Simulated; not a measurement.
# LuS2Rb, PBE: a self-consistent calculation at fixed positions

Program: an electronic-structure code (development build), plane waves with its own PAW datasets. The cell is a known structure type with other elements put in, then strained and with its atoms displaced. It was generated, and needn't be a real material.

## Input

Lengths are in Å, energies in eV and positions fractional. Keys for the starting density, mixing and convergence are left out.

```yaml
crystal:
  lattice:
    - [1.929068, 3.371444, 0.155408]
    - [-2.11751, 3.480242, 0.109154]
    - [-1.967105, 1.485597, 7.850131]
  atoms:
    - { symbol: Lu, position: [0.544131, 0.007624, 0.493712] }
    - { symbol: S, position: [0.238708, 0.550055, 0.694974] }
    - { symbol: S, position: [0.782011, 0.463877, 0.311158] }
    - { symbol: Rb, position: [0.008017, 0.969299, 0.001113] }
kpoints:
  mp_grid: { grid: [5, 5, 3], shift: [0.5, 0.5, 0.0] }
magnetization:
  spin_polarized: false
scf:
  occupations: { method: fermi_dirac }
  lower_state_search: "off"
hamiltonian:
  pseudopotentials: { kind: paw }
  xc: pbe
basis:
  ecutwfc: 420
```

## Result

- Free energy: -19810.9404 eV per cell, -4952.7351 eV per atom (its zero depends on the PAW datasets)
- Energy extrapolated to zero smearing: -19810.9404 eV per cell
- Valence electrons: 46
- k-points at the start of the run: 38
- Spin: not polarised

Electrons near each atom are the smooth valence density's integral over a sphere (radii in Å: Lu 1.40, S 1.32, Rb 1.40). The spheres may overlap, only waves up to 11 Å⁻¹ are summed, and the values aren't ionic charges.

| Atom | Electrons |
|---|---|
| Lu 1 | 22.80 |
| S 2 | 5.35 |
| S 3 | 5.42 |
| Rb 4 | 7.48 |

Long-wave Fourier components of the smooth valence density, as its integral over the cell times exp(-iG·r), in electrons:

| h k l | d, Å | Re | Im |
|---|---|---|---|
| 0 0 1 | 7.810 | -19.3 | -0.86 |
| 0 0 2 | 3.905 | 19.1 | 1.68 |
| 0 1 1 | 3.534 | -13.1 | 1.05 |
| 0 1 0 | 3.395 | 16.7 | 0.33 |
| 1 0 0 | 3.390 | -11.9 | 4.72 |
| 1 1 1 | 3.348 | 15.9 | -3.70 |
| 1 1 0 | 3.343 | -11.6 | 6.37 |
| 1 0 -1 | 3.211 | 15.6 | -5.50 |
| 0 1 2 | 3.069 | 26.7 | 0.88 |
| 1 0 1 | 3.017 | 25.7 | -4.70 |
| 1 1 2 | 2.866 | -9.58 | 4.20 |
| 1 1 -1 | 2.857 | 23.7 | -5.71 |
| 0 1 -1 | 2.815 | -9.86 | 2.13 |
| 1 0 -2 | 2.675 | -9.08 | 5.41 |

This state isn't known to be the ground state.
